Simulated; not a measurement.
# Cl2O8As2Y4, r2SCAN: a self-consistent calculation at fixed positions

Program: an electronic-structure code (development build), plane waves with its own PAW datasets. The cell is disordered. It was generated, and needn't be a real material.

## Input

Lengths are in Å, energies in eV and positions fractional. Keys for the starting density, mixing and convergence are left out.

```yaml
crystal:
  lattice:
    - [7.108274, -0.442983, -0.979952]
    - [0.573757, 5.759745, 0.450657]
    - [-1.378366, 0.357179, 7.563041]
  atoms:
    - { symbol: Cl, position: [0.849587, 0.922106, 0.100217] }
    - { symbol: Cl, position: [0.644579, 0.739445, 0.841871] }
    - { symbol: O, position: [0.970175, 0.620512, 0.604112] }
    - { symbol: O, position: [0.515611, 0.792236, 0.05978] }
    - { symbol: As, position: [0.233585, 0.307164, 0.500185] }
    - { symbol: As, position: [0.581322, 0.831115, 0.489027] }
    - { symbol: O, position: [0.38876, 0.601914, 0.652142] }
    - { symbol: O, position: [0.832357, 0.511012, 0.368602] }
    - { symbol: O, position: [0.410251, 0.18094, 0.797149] }
    - { symbol: O, position: [0.266374, 0.911848, 0.57142] }
    - { symbol: O, position: [0.13756, 0.789505, 0.295479] }
    - { symbol: O, position: [0.982275, 0.899073, 0.442207] }
    - { symbol: "Y", position: [0.694437, 0.306291, 0.641842] }
    - { symbol: "Y", position: [0.527972, 0.239559, 0.163199] }
    - { symbol: "Y", position: [0.122039, 0.92014, 0.867634] }
    - { symbol: "Y", position: [0.981889, 0.41264, 0.091867] }
kpoints:
  mp_grid: { grid: [3, 3, 3], shift: [0.5, 0.0, 0.5] }
magnetization:
  spin_polarized: false
scf:
  occupations: { method: fermi_dirac, width: 0.1472 }
  lower_state_search: "off"
hamiltonian:
  pseudopotentials: { kind: paw }
  xc: r2scan
basis:
  ecutwfc: 500
```

## Result

- Free energy: -31861.6817 eV per cell, -1991.3551 eV per atom (its zero depends on the PAW datasets)
- Energy extrapolated to zero smearing: -31861.2133 eV per cell
- Valence electrons: 136
- k-points at the start of the run: 14
- Spin: not polarised

Electrons near each atom are the smooth valence density's integral over a sphere (radii in Å: Cl 1.28, O 0.95, As 1.40, Y 1.40). The spheres may overlap, only waves up to 11 Å⁻¹ are summed, and the values aren't ionic charges.

| Atom | Electrons |
|---|---|
| Cl 1 | 6.20 |
| Cl 2 | 6.20 |
| O 3 | 5.31 |
| O 4 | 5.41 |
| As 5 | 13.59 |
| As 6 | 13.61 |
| O 7 | 5.39 |
| O 8 | 5.37 |
| O 9 | 5.45 |
| O 10 | 5.33 |
| O 11 | 5.32 |
| O 12 | 5.24 |
| Y 13 | 8.66 |
| Y 14 | 8.55 |
| Y 15 | 8.55 |
| Y 16 | 8.65 |

Long-wave Fourier components of the smooth valence density, as its integral over the cell times exp(-iG·r), in electrons:

| h k l | d, Å | Re | Im |
|---|---|---|---|
| 0 0 1 | 7.255 | -23.1 | 3.93 |
| 1 0 0 | 6.812 | -4.96 | -1.85 |
| 1 0 -1 | 6.013 | -3.27 | 18.5 |
| 0 1 0 | 5.763 | 4.51 | 10.5 |
| 0 1 1 | 4.799 | 4.87 | -1.72 |
| 1 1 0 | 4.542 | -13.7 | -3.18 |
| 1 0 1 | 4.326 | 8.77 | -1.14 |
| 0 1 -1 | 4.272 | 5.96 | -4.42 |
| 1 -1 0 | 4.270 | 1.67 | -7.63 |
| 1 -1 -1 | 4.254 | -6.87 | -7.16 |
| 1 1 -1 | 4.073 | 2.98 | -4.06 |
| 1 0 -2 | 3.733 | -3.17 | -10.8 |
| 1 1 1 | 3.659 | 13.1 | 5.47 |
| 0 0 2 | 3.628 | 20.4 | -12.4 |

This state isn't known to be the ground state.
